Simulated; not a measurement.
# AgNO2, PBE: a self-consistent calculation at fixed positions

Program: an electronic-structure code (development build), plane waves with its own PAW datasets. The cell is strained, with displaced atoms. It was generated, and needn't be a real material.

## Input

Lengths are in Å, energies in eV and positions fractional. Keys for the starting density, mixing and convergence are left out.

```yaml
crystal:
  lattice:
    - [-1.802258, 3.136573, 2.565309]
    - [3.506823, -0.014483, -0.049127]
    - [1.776888, 3.147423, -2.595452]
  atoms:
    - { symbol: Ag, position: [0.009741, 0.997301, 0.002163] }
    - { symbol: "N", position: [0.406538, 0.410015, 0.597308] }
    - { symbol: O, position: [0.660138, 0.504518, 0.663556] }
    - { symbol: O, position: [0.334462, 0.493311, 0.335681] }
kpoints:
  mp_grid: { grid: [5, 6, 5], shift: [0.0, 0.0, 0.0] }
magnetization:
  spin_polarized: false
scf:
  occupations: { method: fermi_dirac }
  lower_state_search: "off"
hamiltonian:
  pseudopotentials: { kind: paw }
  xc: pbe
basis:
  ecutwfc: 420
```

## Result

- Free energy: -9103.3440 eV per cell, -2275.8360 eV per atom (its zero depends on the PAW datasets)
- Energy extrapolated to zero smearing: -9103.3440 eV per cell
- Valence electrons: 36
- k-points at the start of the run: 76
- Spin: not polarised

Electrons near each atom are the smooth valence density's integral over a sphere (radii in Å: Ag 1.40, N 1.02, O 0.95). The spheres may overlap, only waves up to 11 Å⁻¹ are summed, and the values aren't ionic charges.

| Atom | Electrons |
|---|---|
| Ag 1 | 18.00 |
| N 2 | 7.10 |
| O 3 | 6.30 |
| O 4 | 6.17 |

Long-wave Fourier components of the smooth valence density, as the integral over the cell of the density times exp(-iG·r), in electrons:

| h k l | d, Å | Re | Im |
|---|---|---|---|
| 0 0 1 | 3.984 | 6.75 | 1.98 |
| 1 0 0 | 3.945 | 6.59 | -3.13 |
| 1 0 1 | 3.142 | 11.9 | -1.10 |
| 1 -1 0 | 3.072 | 20.9 | -0.87 |
| 0 1 1 | 3.051 | 20.3 | -0.06 |
| 1 -1 -1 | 2.930 | 1.38 | -2.74 |
| 0 1 0 | 2.853 | 1.23 | -1.52 |
| 1 0 -1 | 2.555 | 19.6 | 1.99 |
| 2 -1 0 | 2.144 | 10.2 | -2.51 |
| 0 1 2 | 2.141 | 10.9 | 1.35 |
| 1 -1 1 | 2.125 | 10.2 | 0.47 |
| 1 1 1 | 2.099 | 10.4 | -1.59 |
| 0 0 2 | 1.992 | 6.11 | -1.97 |
| 1 -1 -2 | 1.988 | 11.7 | 1.37 |

This state isn't known to be the ground state.
